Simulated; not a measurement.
# Ni5Ho, PBEsol: a self-consistent calculation at fixed positions

Program: an electronic-structure code (development build), plane waves with its own PAW datasets. The cell is a known structure type with other elements put in, at an estimated volume. It was generated, and needn't be a real material.

## Input

Lengths are in Å, energies in eV and positions fractional. Keys for the starting density, mixing and convergence are left out.

```yaml
crystal:
  lattice:
    - [4.881991, 0.0, 0.0]
    - [-2.440996, 4.227928, 0.0]
    - [0.0, 0.0, 4.006814]
  atoms:
    - { symbol: Ni, position: [0.5, 0.0, 0.5] }
    - { symbol: Ni, position: [0.5, 0.5, 0.5] }
    - { symbol: Ni, position: [0.0, 0.5, 0.5] }
    - { symbol: Ho, position: [0.0, 0.0, 0.0] }
    - { symbol: Ni, position: [0.3333, 0.6667, 0.0] }
    - { symbol: Ni, position: [0.6666, 0.3333, 0.0] }
kpoints:
  mp_grid: { grid: [4, 4, 5], shift: [0.0, 0.0, 0.0] }
magnetization:
  spin_polarized: false
scf:
  occupations: { method: fermi_dirac }
  lower_state_search: "off"
hamiltonian:
  pseudopotentials: { kind: paw }
  xc: pbesol
basis:
  ecutwfc: 420
```

## Result

- Free energy: -40232.0281 eV per cell, -6705.3380 eV per atom (its zero depends on the PAW datasets)
- Energy extrapolated to zero smearing: -40231.5268 eV per cell
- Valence electrons: 111
- k-points at the start of the run: 21
- Spin: not polarised

Electrons near each atom are the smooth valence density's integral over a sphere (radii in Å: Ni 1.38, Ho 1.40). The spheres may overlap, only waves up to 11 Å⁻¹ are summed, and the values aren't ionic charges.

| Atom | Electrons |
|---|---|
| Ni 1 | 17.88 |
| Ni 2 | 17.88 |
| Ni 3 | 17.88 |
| Ho 4 | 19.00 |
| Ni 5 | 17.85 |
| Ni 6 | 17.85 |

Long-wave Fourier components of the smooth valence density, as its integral over the cell times exp(-iG·r), in electrons:

| h k l | d, Å | Re | Im |
|---|---|---|---|
| 1 -1 0 | 4.228 | -14.6 | 0.00 |
| 1 0 0 | 4.228 | -14.6 | 0.00 |
| 0 1 0 | 4.228 | -14.6 | 0.00 |
| 0 0 1 | 4.007 | 0.81 | 0.00 |
| 1 0 1 | 2.908 | 13.3 | 0.00 |
| 1 0 -1 | 2.908 | 13.3 | 0.00 |
| 1 -1 1 | 2.908 | 13.3 | 0.00 |
| 1 -1 -1 | 2.908 | 13.3 | 0.00 |
| 0 1 1 | 2.908 | 13.3 | 0.00 |
| 0 1 -1 | 2.908 | 13.3 | 0.00 |
| 2 -1 0 | 2.441 | 23.5 | 0.02 |
| 1 -2 0 | 2.441 | 23.5 | 0.01 |
| 1 1 0 | 2.441 | 23.5 | 0.01 |
| 2 -2 0 | 2.114 | 31.7 | -0.01 |

This state isn't known to be the ground state.
